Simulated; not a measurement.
# Br12Cd4Cs4, a composed functional: a self-consistent calculation at fixed positions

Program: an electronic-structure code (development build), plane waves with its own PAW datasets. The cell is a crystal's, with a point defect. It was generated, and needn't be a real material.

## Input

Lengths are in Å, energies in eV and positions fractional. Keys for the starting density, mixing and convergence are left out.

```yaml
crystal:
  lattice:
    - [3.398769, 5.755821, -0.011309]
    - [-3.195021, 5.626964, 5.859184]
    - [3.175479, -5.638128, 5.859064]
  atoms:
    - { symbol: Br, position: [0.004145, 0.980865, 0.992788] }
    - { symbol: Cd, position: [0.992581, 0.504288, 0.506351] }
    - { symbol: Cd, position: [0.012053, 0.249083, 0.237698] }
    - { symbol: Cd, position: [0.987819, 0.755837, 0.749215] }
    - { symbol: Br, position: [0.202458, 0.930039, 0.325398] }
    - { symbol: Br, position: [0.185919, 0.435226, 0.817015] }
    - { symbol: Br, position: [0.365306, 0.277821, 0.462121] }
    - { symbol: Br, position: [0.358573, 0.762055, 0.948372] }
    - { symbol: Br, position: [0.151081, 0.236681, 0.002304] }
    - { symbol: Cd, position: [0.190867, 0.728838, 0.53303] }
    - { symbol: Br, position: [0.808098, 0.567841, 0.206185] }
    - { symbol: Br, position: [0.796453, 0.068251, 0.677168] }
    - { symbol: Br, position: [0.622238, 0.19786, 0.036963] }
    - { symbol: Br, position: [0.648272, 0.714281, 0.529463] }
    - { symbol: Br, position: [0.844427, 0.256404, 0.466407] }
    - { symbol: Br, position: [0.81353, 0.79638, 0.952735] }
    - { symbol: Cs, position: [0.690628, 0.95795, 0.286593] }
    - { symbol: Cs, position: [0.664045, 0.454735, 0.80121] }
    - { symbol: Cs, position: [0.344205, 0.519404, 0.198728] }
    - { symbol: Cs, position: [0.314244, 0.039147, 0.693707] }
kpoints:
  mp_grid: { grid: [3, 3, 3], shift: [0.0, 0.5, 0.5] }
magnetization:
  spin_polarized: false
scf:
  occupations: { method: fermi_dirac }
  lower_state_search: "off"
hamiltonian:
  pseudopotentials: { kind: paw }
  xc: { exchange: r2scan, correlation: pbe }
total_charge: -1
basis:
  ecutwfc: 500
```

## Result

- Free energy: -89317.1340 eV per cell, -4465.8567 eV per atom (its zero depends on the PAW datasets)
- Energy extrapolated to zero smearing: -89317.0652 eV per cell
- Valence electrons: 201
- k-points at the start of the run: 14
- Spin: not polarised

Electrons near each atom are the smooth valence density's integral over a sphere (radii in Å: Br 1.40, Cd 1.40, Cs 1.40). The spheres may overlap, only waves up to 11 Å⁻¹ are summed, and the values aren't ionic charges.

| Atom | Electrons |
|---|---|
| Br 1 | 6.67 |
| Cd 2 | 19.10 |
| Cd 3 | 18.93 |
| Cd 4 | 19.19 |
| Br 5 | 6.39 |
| Br 6 | 6.42 |
| Br 7 | 6.38 |
| Br 8 | 6.43 |
| Br 9 | 6.40 |
| Cd 10 | 18.91 |
| Br 11 | 6.39 |
| Br 12 | 6.43 |
| Br 13 | 6.39 |
| Br 14 | 6.46 |
| Br 15 | 6.40 |
| Br 16 | 6.49 |
| Cs 17 | 6.82 |
| Cs 18 | 6.82 |
| Cs 19 | 6.81 |
| Cs 20 | 6.83 |

Long-wave Fourier components of the smooth valence density, as its integral over the cell times exp(-iG·r), in electrons:

| h k l | d, Å | Re | Im |
|---|---|---|---|
| 0 1 0 | 8.110 | -12.3 | 12.6 |
| 0 0 1 | 8.094 | -24.4 | 5.13 |
| 0 1 1 | 5.859 | -16.7 | -13.7 |
| 1 0 -1 | 5.814 | -17.9 | 7.81 |
| 1 1 0 | 5.797 | -2.47 | 7.36 |
| 1 0 0 | 5.792 | 54.3 | -10.4 |
| 1 1 -1 | 5.691 | 37.8 | -6.22 |
| 0 1 -1 | 5.607 | 49.1 | -13.8 |
| 1 -1 -1 | 4.127 | 1.81 | 9.97 |
| 1 1 1 | 4.111 | -23.0 | -1.45 |
| 1 0 -2 | 4.086 | -5.15 | -7.62 |
| 1 2 0 | 4.079 | -14.0 | 13.2 |
| 1 -1 0 | 4.073 | -18.1 | -1.73 |
| 1 0 1 | 4.063 | -13.8 | 12.0 |

This state isn't known to be the ground state.
